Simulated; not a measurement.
# Cu3NbTe4Pd, PBEsol: a self-consistent calculation at fixed positions

Program: an electronic-structure code (development build), plane waves with its own PAW datasets. The cell is a crystal's, with a point defect. It was generated, and needn't be a real material.

## Input

Lengths are in Å, energies in eV and positions fractional. Keys for the starting density, mixing and convergence are left out.

```yaml
crystal:
  lattice:
    - [6.336571, -0.088306, 0.043652]
    - [-0.088306, 6.440667, -0.085896]
    - [0.043652, -0.085896, 6.326233]
  atoms:
    - { symbol: Cu, position: [0.518707, 0.99654, 0.027374] }
    - { symbol: Cu, position: [0.019075, 0.504095, 0.993381] }
    - { symbol: Cu, position: [0.047379, 0.977996, 0.500939] }
    - { symbol: Nb, position: [0.009717, 0.992992, 0.99322] }
    - { symbol: Te, position: [0.228281, 0.245785, 0.261429] }
    - { symbol: Te, position: [0.220873, 0.770011, 0.765426] }
    - { symbol: Te, position: [0.770279, 0.728927, 0.275275] }
    - { symbol: Te, position: [0.80133, 0.250159, 0.738309] }
    - { symbol: Pd, position: [0.42542, 0.435508, 0.597584] }
kpoints:
  mp_grid: { grid: [3, 3, 3], shift: [0.0, 0.5, 0.5] }
magnetization:
  spin_polarized: false
scf:
  occupations: { method: fermi_dirac }
  lower_state_search: "off"
hamiltonian:
  pseudopotentials: { kind: paw }
  xc: pbesol
basis:
  ecutwfc: 420
```

## Result

- Free energy: -58773.1511 eV per cell, -6530.3501 eV per atom (its zero depends on the PAW datasets)
- Energy extrapolated to zero smearing: -58773.1405 eV per cell
- Valence electrons: 152
- k-points at the start of the run: 14
- Spin: not polarised

Electrons near each atom are the smooth valence density's integral over a sphere (radii in Å: Cu 1.40, Nb 1.40, Te 1.40, Pd 1.40). The spheres may overlap, only waves up to 11 Å⁻¹ are summed, and the values aren't ionic charges.

| Atom | Electrons |
|---|---|
| Cu 1 | 18.12 |
| Cu 2 | 18.38 |
| Cu 3 | 18.52 |
| Nb 4 | 11.39 |
| Te 5 | 14.16 |
| Te 6 | 14.37 |
| Te 7 | 14.02 |
| Te 8 | 14.12 |
| Pd 9 | 17.09 |

Long-wave Fourier components of the smooth valence density, as its integral over the cell times exp(-iG·r), in electrons:

| h k l | d, Å | Re | Im |
|---|---|---|---|
| 0 1 0 | 6.437 | 13.9 | -2.87 |
| 1 0 0 | 6.334 | 24.0 | -13.6 |
| 0 0 1 | 6.324 | 12.2 | 7.67 |
| 1 -1 0 | 4.578 | 6.90 | -4.92 |
| 0 1 -1 | 4.572 | 0.84 | 12.8 |
| 1 0 1 | 4.505 | 8.55 | 6.01 |
| 1 1 0 | 4.454 | 1.65 | 7.22 |
| 0 1 1 | 4.452 | 7.22 | -3.35 |
| 1 0 -1 | 4.446 | -0.70 | 7.22 |
| 1 -1 1 | 3.760 | -53.0 | -23.8 |
| 1 -1 -1 | 3.659 | -48.9 | 40.1 |
| 1 1 -1 | 3.658 | -37.8 | -51.8 |
| 1 1 1 | 3.626 | -47.1 | 47.9 |
| 0 2 0 | 3.219 | 21.0 | 12.9 |

This state isn't known to be the ground state.
